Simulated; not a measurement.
# WScGe3, r2SCAN with spin-orbit coupling: a self-consistent calculation at fixed positions

Program: an electronic-structure code (development build), plane waves with its own PAW datasets. The cell is a known structure type with other elements put in, then strained and with its atoms displaced. It was generated, and needn't be a real material.

## Input

Lengths are in Å, energies in eV and positions fractional. Keys for the starting density, mixing and convergence are left out.

```yaml
crystal:
  lattice:
    - [-0.015011, 4.320925, 0.00277]
    - [4.326242, -0.015011, 0.004898]
    - [2.150042, 2.149805, -4.872356]
  atoms:
    - { symbol: W, position: [0.942236, 0.000925, 0.006137], spin: 1, spin_axis: [0.37436, 0.37432, -0.84837] }
    - { symbol: Sc, position: [0.378402, 0.330705, 0.298233] }
    - { symbol: Ge, position: [0.760594, 0.741058, 0.499062] }
    - { symbol: Ge, position: [0.576271, 0.087327, 0.813006] }
    - { symbol: Ge, position: [0.073807, 0.618182, 0.80506] }
kpoints:
  mp_grid: { grid: [5, 5, 4], shift: [0.0, 0.0, 0.5] }
magnetization:
  noncollinear: true
  spin_orbit: true
scf:
  occupations: { method: cold, width: 0.2662 }
hamiltonian:
  pseudopotentials: { kind: paw_fr }
  xc: r2scan
basis:
  ecutwfc: 500
```

## Result

- Free energy: -25411.8753 eV per cell, -5082.3751 eV per atom (its zero depends on the PAW datasets)
- Energy extrapolated to zero smearing: -25411.8712 eV per cell
- Valence electrons: 67
- k-points at the start of the run: 100
- Spin: spinor wavefunctions, with every site's spin moment under 0.01 μB

Electrons near each atom are the smooth valence density's integral over a sphere (radii in Å: W 1.40, Sc 1.40, Ge 1.40). The spheres may overlap, only waves up to 11 Å⁻¹ are summed, and the values aren't ionic charges.

| Atom | Electrons |
|---|---|
| W 1 | 13.04 |
| Sc 2 | 9.31 |
| Ge 3 | 13.23 |
| Ge 4 | 13.51 |
| Ge 5 | 13.44 |

Long-wave Fourier components of the smooth valence density, as its integral over the cell times exp(-iG·r), in electrons:

| h k l | d, Å | Re | Im |
|---|---|---|---|
| 0 0 1 | 4.876 | 5.10 | 13.5 |
| 0 1 0 | 3.958 | 6.62 | 6.08 |
| 1 0 0 | 3.952 | 4.27 | 9.44 |
| 0 1 1 | 3.951 | 4.21 | -4.64 |
| 1 0 1 | 3.949 | 4.60 | -0.59 |
| 1 -1 0 | 3.068 | 3.62 | -3.77 |
| 1 1 1 | 3.047 | 3.75 | 0.42 |
| 0 1 -1 | 2.602 | 14.1 | -10.4 |
| 1 0 -1 | 2.599 | 9.52 | -9.09 |
| 1 -1 1 | 2.598 | -9.59 | -18.7 |
| 1 0 2 | 2.596 | 10.8 | 11.2 |
| 0 1 2 | 2.596 | 9.60 | 10.7 |
| 1 -1 -1 | 2.596 | -12.3 | 24.1 |
| 1 1 0 | 2.587 | -12.2 | 23.3 |

This state isn't known to be the ground state.
